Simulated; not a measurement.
# PdI2Cs2Br4, HSE06: a self-consistent calculation at fixed positions

Program: an electronic-structure code (development build), plane waves with its own PAW datasets. The cell matches entry 1535198 of the Crystallography Open Database, at 1.002 times its volume per atom.

## Input

Lengths are in Å, energies in eV and positions fractional. Keys for the starting density, mixing and convergence are left out.

```yaml
crystal:
  lattice:
    - [-4.247338, 4.247338, 4.545366]
    - [4.247338, -4.247338, 4.545366]
    - [4.247338, 4.247338, -4.545366]
  atoms:
    - { symbol: Pd, position: [0.0, 0.0, 0.0] }
    - { symbol: I, position: [0.34815, 0.34815, 0.0] }
    - { symbol: I, position: [0.65185, 0.65185, 0.0] }
    - { symbol: Cs, position: [0.75, 0.25, 0.5] }
    - { symbol: Cs, position: [0.25, 0.75, 0.5] }
    - { symbol: Br, position: [0.20356, 0.20356, 0.40712] }
    - { symbol: Br, position: [0.20356, 0.79644, 0.0] }
    - { symbol: Br, position: [0.79644, 0.79644, 0.59288] }
    - { symbol: Br, position: [0.79644, 0.20356, 0.0] }
kpoints:
  mp_grid: { grid: [2, 2, 2], shift: [0, 0, 0] }
magnetization:
  spin_polarized: false
scf:
  occupations: { method: gaussian, width: 0.0185 }
hamiltonian:
  pseudopotentials: { kind: paw }
  xc: hse06
total_charge: 1
basis:
  ecutwfc: 420
```

## Result

The hybrid ran on the mesh above. Its free energy and density were then corrected to a 3×3×3 mesh, by adding the change that a PBE run showed between the two meshes.

- Free energy: -44514.5184 eV per cell, -4946.0576 eV per atom (its zero depends on the PAW datasets)
- Valence electrons: 97
- k-points at the start of the run: 4
- Spin: not polarised

Electrons near each atom are the smooth valence density's integral over a sphere (radii in Å: Pd 1.40, I 1.40, Cs 1.40, Br 1.40). The spheres may overlap, only waves up to 11 Å⁻¹ are summed, and the values aren't ionic charges.

| Atom | Electrons |
|---|---|
| Pd 1 | 17.29 |
| I 2 | 14.91 |
| I 3 | 14.91 |
| Cs 4 | 6.67 |
| Cs 5 | 6.67 |
| Br 6 | 6.05 |
| Br 7 | 6.05 |
| Br 8 | 6.05 |
| Br 9 | 6.05 |

Long-wave Fourier components of the smooth valence density, as its integral over the cell times exp(-iG·r), in electrons:

| h k l | d, Å | Re | Im |
|---|---|---|---|
| 0 1 0 | 6.207 | 5.61 | 0.00 |
| 0 1 -1 | 6.207 | 5.61 | 0.00 |
| 1 0 0 | 6.207 | 5.61 | 0.00 |
| 1 0 -1 | 6.207 | 5.61 | 0.00 |
| 0 0 1 | 6.007 | 33.7 | 0.00 |
| 1 -1 0 | 6.007 | 33.7 | 0.00 |
| 1 1 -1 | 4.545 | 14.3 | 0.00 |
| 1 -1 1 | 4.247 | 34.3 | 0.00 |
| 1 -1 -1 | 4.247 | 34.3 | 0.00 |
| 0 2 -1 | 3.625 | 14.9 | 0.00 |
| 1 1 0 | 3.625 | 14.9 | 0.00 |
| 1 1 -2 | 3.625 | 14.9 | 0.00 |
| 2 0 -1 | 3.625 | 14.9 | 0.00 |
| 0 1 1 | 3.505 | -3.80 | 0.00 |

This state isn't known to be the ground state.
